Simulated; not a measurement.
# As2Mn2Yb, PBE: a self-consistent calculation at fixed positions

Program: an electronic-structure code (development build), plane waves with its own PAW datasets. The cell is strained, with displaced atoms. It was generated, and needn't be a real material.

## Input

Lengths are in Å, energies in eV and positions fractional. Keys for the starting density, mixing and convergence are left out.

```yaml
crystal:
  lattice:
    - [2.189574, 3.660037, -0.002056]
    - [-2.145129, 3.634377, 0.104324]
    - [-0.175304, 0.097299, 7.071462]
  atoms:
    - { symbol: As, position: [0.339852, 0.3155, 0.258601] }
    - { symbol: As, position: [0.640839, 0.672053, 0.715015] }
    - { symbol: Mn, position: [0.335639, 0.34456, 0.611522] }
    - { symbol: Mn, position: [0.62603, 0.744944, 0.382259] }
    - { symbol: Yb, position: [0.991051, 0.017472, 0.997874] }
kpoints:
  mp_grid: { grid: [5, 5, 3], shift: [0.5, 0.0, 0.0] }
magnetization:
  spin_polarized: false
scf:
  occupations: { method: fermi_dirac }
  lower_state_search: "off"
hamiltonian:
  pseudopotentials: { kind: paw }
  xc: pbe
basis:
  ecutwfc: 420
```

## Result

- Free energy: -31305.0747 eV per cell, -6261.0149 eV per atom (its zero depends on the PAW datasets)
- Energy extrapolated to zero smearing: -31304.8835 eV per cell
- Valence electrons: 84
- k-points at the start of the run: 38
- Spin: not polarised

Electrons near each atom are the smooth valence density's integral over a sphere (radii in Å: As 1.40, Mn 1.40, Yb 1.40). The spheres may overlap, only waves up to 11 Å⁻¹ are summed, and the values aren't ionic charges.

| Atom | Electrons |
|---|---|
| As 1 | 14.22 |
| As 2 | 14.22 |
| Mn 3 | 14.31 |
| Mn 4 | 14.45 |
| Yb 5 | 21.93 |

Long-wave Fourier components of the smooth valence density, as its integral over the cell times exp(-iG·r), in electrons:

| h k l | d, Å | Re | Im |
|---|---|---|---|
| 0 0 1 | 7.063 | -2.71 | -0.43 |
| 1 0 0 | 3.745 | -9.24 | -1.51 |
| 0 1 0 | 3.702 | 1.46 | -0.41 |
| 1 1 0 | 3.646 | -5.38 | 0.06 |
| 0 0 2 | 3.531 | -0.21 | -2.93 |
| 0 1 1 | 3.358 | 17.9 | -8.84 |
| 1 0 -1 | 3.348 | 35.1 | 0.18 |
| 1 1 1 | 3.278 | 34.1 | 3.31 |
| 1 0 1 | 3.270 | 23.2 | 1.98 |
| 0 1 -1 | 3.205 | 28.5 | -0.39 |
| 1 1 -1 | 3.203 | 20.6 | -5.19 |
| 0 1 2 | 2.631 | 8.85 | 5.75 |
| 1 0 -2 | 2.606 | 34.4 | 0.89 |
| 1 1 2 | 2.573 | 32.5 | -1.10 |

This state isn't known to be the ground state.
